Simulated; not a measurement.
# LaHg2, r2SCAN: a self-consistent calculation at fixed positions

Program: an electronic-structure code (development build), plane waves with its own PAW datasets. The cell is strained, with displaced atoms. It was generated, and needn't be a real material.

## Input

Lengths are in Å, energies in eV and positions fractional. Keys for the starting density, mixing and convergence are left out.

```yaml
crystal:
  lattice:
    - [2.49352, 4.405283, 0.002978]
    - [-2.495759, 4.406575, -0.063144]
    - [0.048544, -0.025503, 3.692081]
  atoms:
    - { symbol: La, position: [0.921933, 0.034908, 0.915755] }
    - { symbol: Hg, position: [0.339569, 0.280916, 0.492991] }
    - { symbol: Hg, position: [0.708307, 0.636912, 0.443475] }
kpoints:
  mp_grid: { grid: [4, 4, 5], shift: [0.0, 0.0, 0.5] }
magnetization:
  spin_polarized: false
scf:
  occupations: { method: fermi_dirac }
  lower_state_search: "off"
hamiltonian:
  pseudopotentials: { kind: paw }
  xc: r2scan
basis:
  ecutwfc: 500
```

## Result

- Free energy: -33921.5939 eV per cell, -11307.1980 eV per atom (its zero depends on the PAW datasets)
- Energy extrapolated to zero smearing: -33921.5550 eV per cell
- Valence electrons: 51
- k-points at the start of the run: 42
- Spin: not polarised

Electrons near each atom are the smooth valence density's integral over a sphere (radii in Å: La 1.40, Hg 1.40). The spheres may overlap, only waves up to 11 Å⁻¹ are summed, and the values aren't ionic charges.

| Atom | Electrons |
|---|---|
| La 1 | 8.19 |
| Hg 2 | 18.72 |
| Hg 3 | 18.72 |

Long-wave Fourier components of the smooth valence density, as its integral over the cell times exp(-iG·r), in electrons:

| h k l | d, Å | Re | Im |
|---|---|---|---|
| 1 1 0 | 4.406 | -14.2 | -0.46 |
| 0 1 0 | 4.341 | -7.12 | -4.97 |
| 1 0 0 | 4.340 | -6.91 | 4.97 |
| 0 0 1 | 3.691 | -23.5 | -2.97 |
| 0 1 -1 | 2.854 | 9.62 | -2.02 |
| 1 1 -1 | 2.849 | 21.5 | -2.59 |
| 1 0 1 | 2.834 | 14.7 | 3.62 |
| 1 1 1 | 2.810 | 14.1 | 6.22 |
| 1 0 -1 | 2.789 | 9.03 | -2.23 |
| 0 1 1 | 2.772 | 15.2 | 6.96 |
| 1 2 0 | 2.531 | 21.9 | 7.46 |
| 2 1 0 | 2.531 | 22.2 | 1.06 |
| 1 -1 0 | 2.494 | 21.1 | -6.46 |
| 2 2 0 | 2.203 | -1.05 | 0.43 |

This state isn't known to be the ground state.
